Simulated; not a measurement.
# Na8Pt4, PBE: a self-consistent calculation at fixed positions

Program: an electronic-structure code (development build), plane waves with its own PAW datasets. The cell is a known structure type with other elements put in, then strained and with its atoms displaced. It was generated, and needn't be a real material.

## Input

Lengths are in Å, energies in eV and positions fractional. Keys for the starting density, mixing and convergence are left out.

```yaml
crystal:
  lattice:
    - [5.522472, 0.086, -0.023741]
    - [0.15181, 9.707679, -0.005685]
    - [-0.030632, -0.004155, 7.106234]
  atoms:
    - { symbol: Na, position: [0.228601, 0.720473, 0.048771] }
    - { symbol: Na, position: [0.277326, 0.769965, 0.477871] }
    - { symbol: Na, position: [0.747732, 0.301774, 0.010536] }
    - { symbol: Na, position: [0.748438, 0.178842, 0.515677] }
    - { symbol: Na, position: [0.247826, 0.395506, 0.643732] }
    - { symbol: Na, position: [0.228035, 0.096, 0.16451] }
    - { symbol: Na, position: [0.760334, 0.556332, 0.33197] }
    - { symbol: Na, position: [0.764943, 0.936006, 0.824794] }
    - { symbol: Pt, position: [0.263661, 0.422325, 0.177613] }
    - { symbol: Pt, position: [0.246234, 0.092238, 0.736374] }
    - { symbol: Pt, position: [0.769104, 0.578748, 0.767407] }
    - { symbol: Pt, position: [0.79397, 0.911239, 0.285192] }
kpoints:
  mp_grid: { grid: [3, 2, 3], shift: [0.0, 0.0, 0.0] }
magnetization:
  spin_polarized: false
scf:
  occupations: { method: fermi_dirac }
  lower_state_search: "off"
hamiltonian:
  pseudopotentials: { kind: paw }
  xc: pbe
basis:
  ecutwfc: 420
```

## Result

- Free energy: -61980.6317 eV per cell, -5165.0526 eV per atom (its zero depends on the PAW datasets)
- Energy extrapolated to zero smearing: -61980.5675 eV per cell
- Valence electrons: 144
- k-points at the start of the run: 10
- Spin: not polarised

Electrons near each atom are the smooth valence density's integral over a sphere (radii in Å: Na 1.40, Pt 1.40). The spheres may overlap, only waves up to 11 Å⁻¹ are summed, and the values aren't ionic charges.

| Atom | Electrons |
|---|---|
| Na 1 | 8.17 |
| Na 2 | 8.15 |
| Na 3 | 8.18 |
| Na 4 | 8.19 |
| Na 5 | 8.19 |
| Na 6 | 8.21 |
| Na 7 | 8.20 |
| Na 8 | 8.18 |
| Pt 9 | 16.75 |
| Pt 10 | 16.76 |
| Pt 11 | 16.70 |
| Pt 12 | 16.74 |

Long-wave Fourier components of the smooth valence density, as its integral over the cell times exp(-iG·r), in electrons:

| h k l | d, Å | Re | Im |
|---|---|---|---|
| 0 1 0 | 9.704 | -0.80 | -2.92 |
| 0 0 1 | 7.106 | 2.52 | -1.87 |
| 0 1 -1 | 5.736 | -11.6 | -5.60 |
| 0 1 1 | 5.731 | 0.17 | -1.48 |
| 1 0 0 | 5.520 | 7.19 | -0.47 |
| 1 1 0 | 4.864 | -11.4 | 3.91 |
| 0 2 0 | 4.852 | 19.6 | -1.82 |
| 1 -1 0 | 4.735 | 19.1 | -2.29 |
| 1 0 -1 | 4.378 | 4.88 | -4.27 |
| 1 0 1 | 4.341 | -1.90 | -7.06 |
| 1 1 -1 | 4.029 | -24.4 | 10.4 |
| 0 2 -1 | 4.009 | -24.4 | 2.70 |
| 0 2 1 | 4.005 | 27.0 | 6.73 |
| 1 1 1 | 3.999 | 24.2 | -8.70 |

This state isn't known to be the ground state.
